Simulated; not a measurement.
# Ba2N4Sb2Cl2, r2SCAN: a self-consistent calculation at fixed positions

Program: an electronic-structure code (development build), plane waves with its own PAW datasets. The cell is a crystal's, with a point defect. It was generated, and needn't be a real material.

## Input

Lengths are in Å, energies in eV and positions fractional. Keys for the starting density, mixing and convergence are left out.

```yaml
crystal:
  lattice:
    - [6.028167, 0.051109, -0.061233]
    - [2.95819, -6.339428, -0.060361]
    - [0.057726, -0.025641, -5.638631]
  atoms:
    - { symbol: Ba, position: [0.867954, 0.250519, 0.749056] }
    - { symbol: Ba, position: [0.116745, 0.747339, 0.244965] }
    - { symbol: "N", position: [0.267128, 0.004902, 0.000642] }
    - { symbol: "N", position: [0.716514, 0.995175, 0.508762] }
    - { symbol: "N", position: [0.725272, 0.003101, 0.02287] }
    - { symbol: "N", position: [0.289524, 0.988444, 0.513292] }
    - { symbol: Sb, position: [0.226969, 0.522491, 0.760793] }
    - { symbol: Cl, position: [0.734471, 0.506474, 0.263826] }
    - { symbol: Sb, position: [0.56067, 0.856213, 0.751267] }
    - { symbol: Cl, position: [0.442233, 0.144345, 0.247318] }
kpoints:
  mp_grid: { grid: [4, 3, 3], shift: [0.5, 0.5, 0.0] }
magnetization:
  spin_polarized: false
scf:
  occupations: { method: fermi_dirac }
  lower_state_search: "off"
hamiltonian:
  pseudopotentials: { kind: paw }
  xc: r2scan
basis:
  ecutwfc: 500
```

## Result

- Free energy: -28627.7922 eV per cell, -2862.7792 eV per atom (its zero depends on the PAW datasets)
- Energy extrapolated to zero smearing: -28627.6563 eV per cell
- Valence electrons: 84
- k-points at the start of the run: 18
- Spin: not polarised

Electrons near each atom are the smooth valence density's integral over a sphere (radii in Å: Ba 1.40, N 1.02, Sb 1.40, Cl 1.28). The spheres may overlap, only waves up to 11 Å⁻¹ are summed, and the values aren't ionic charges.

| Atom | Electrons |
|---|---|
| Ba 1 | 7.41 |
| Ba 2 | 7.45 |
| N 3 | 4.56 |
| N 4 | 4.61 |
| N 5 | 4.57 |
| N 6 | 4.61 |
| Sb 7 | 13.01 |
| Cl 8 | 6.22 |
| Sb 9 | 13.28 |
| Cl 10 | 6.06 |

Long-wave Fourier components of the smooth valence density, as its integral over the cell times exp(-iG·r), in electrons:

| h k l | d, Å | Re | Im |
|---|---|---|---|
| 0 1 0 | 6.364 | 11.0 | 7.87 |
| 0 0 1 | 5.638 | 0.68 | 13.4 |
| 1 0 0 | 5.484 | -8.69 | -3.41 |
| 1 1 0 | 5.410 | -8.47 | 3.76 |
| 0 1 1 | 4.240 | -2.81 | -2.38 |
| 0 1 -1 | 4.200 | 2.37 | 1.70 |
| 1 0 1 | 3.960 | 4.08 | -5.47 |
| 1 1 1 | 3.948 | 0.65 | -4.10 |
| 1 0 -1 | 3.903 | -2.39 | 2.72 |
| 1 1 -1 | 3.861 | 0.38 | 6.57 |
| 1 -1 0 | 3.498 | -15.1 | 10.8 |
| 1 2 0 | 3.441 | -11.8 | -11.8 |
| 0 2 0 | 3.182 | 16.0 | 2.76 |
| 2 1 0 | 3.013 | 18.4 | 2.97 |

This state isn't known to be the ground state.
